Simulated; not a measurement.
# K2YNaF6, PBE: a self-consistent calculation at fixed positions

Program: an electronic-structure code (development build), plane waves with its own PAW datasets. The cell is a known structure type with other elements put in, at an estimated volume. It was generated, and needn't be a real material.

## Input

Lengths are in Å, energies in eV and positions fractional. Keys for the starting density, mixing and convergence are left out.

```yaml
crystal:
  lattice:
    - [0.0, 4.378167, 4.378167]
    - [4.378167, 0.0, 4.378167]
    - [4.378167, 4.378167, 0.0]
  atoms:
    - { symbol: K, position: [0.25, 0.25, 0.25] }
    - { symbol: K, position: [0.75, 0.75, 0.75] }
    - { symbol: "Y", position: [0.0, 0.0, 0.0] }
    - { symbol: Na, position: [0.5, 0.5, 0.5] }
    - { symbol: F, position: [0.765, 0.235, 0.235] }
    - { symbol: F, position: [0.235, 0.765, 0.235] }
    - { symbol: F, position: [0.235, 0.765, 0.765] }
    - { symbol: F, position: [0.765, 0.235, 0.765] }
    - { symbol: F, position: [0.235, 0.235, 0.765] }
    - { symbol: F, position: [0.765, 0.765, 0.235] }
kpoints:
  mp_grid: { grid: [4, 4, 4], shift: [0.0, 0.0, 0.0] }
magnetization:
  spin_polarized: false
scf:
  occupations: { method: fermi_dirac }
  lower_state_search: "off"
hamiltonian:
  pseudopotentials: { kind: paw }
  xc: pbe
basis:
  ecutwfc: 420
```

## Result

- Free energy: -13276.6594 eV per cell, -1327.6659 eV per atom (its zero depends on the PAW datasets)
- Energy extrapolated to zero smearing: -13276.6594 eV per cell
- Valence electrons: 80
- k-points at the start of the run: 8
- Spin: not polarised

Electrons near each atom are the smooth valence density's integral over a sphere (radii in Å: K 1.40, Y 1.40, Na 1.40, F 0.96). The spheres may overlap, only waves up to 11 Å⁻¹ are summed, and the values aren't ionic charges.

| Atom | Electrons |
|---|---|
| K 1 | 7.78 |
| K 2 | 7.78 |
| Y 3 | 9.63 |
| Na 4 | 8.40 |
| F 5 | 6.74 |
| F 6 | 6.74 |
| F 7 | 6.74 |
| F 8 | 6.74 |
| F 9 | 6.74 |
| F 10 | 6.74 |

Long-wave Fourier components of the smooth valence density, as its integral over the cell times exp(-iG·r), in electrons:

| h k l | d, Å | Re | Im |
|---|---|---|---|
| 0 0 1 | 5.056 | 3.87 | 0.00 |
| 0 1 0 | 5.056 | 3.87 | 0.00 |
| 1 0 0 | 5.056 | 3.87 | 0.00 |
| 1 1 1 | 5.056 | 3.87 | 0.00 |
| 0 1 1 | 4.378 | 14.9 | 0.00 |
| 1 0 1 | 4.378 | 14.9 | 0.00 |
| 1 1 0 | 4.378 | 14.9 | 0.00 |
| 0 1 -1 | 3.096 | 11.8 | 0.00 |
| 1 0 -1 | 3.096 | 11.8 | 0.00 |
| 1 1 2 | 3.096 | 11.8 | 0.00 |
| 1 -1 0 | 3.096 | 11.8 | 0.00 |
| 1 2 1 | 3.096 | 11.8 | 0.00 |
| 2 1 1 | 3.096 | 11.8 | 0.00 |
| 0 1 2 | 2.640 | -2.65 | 0.00 |

This state isn't known to be the ground state.
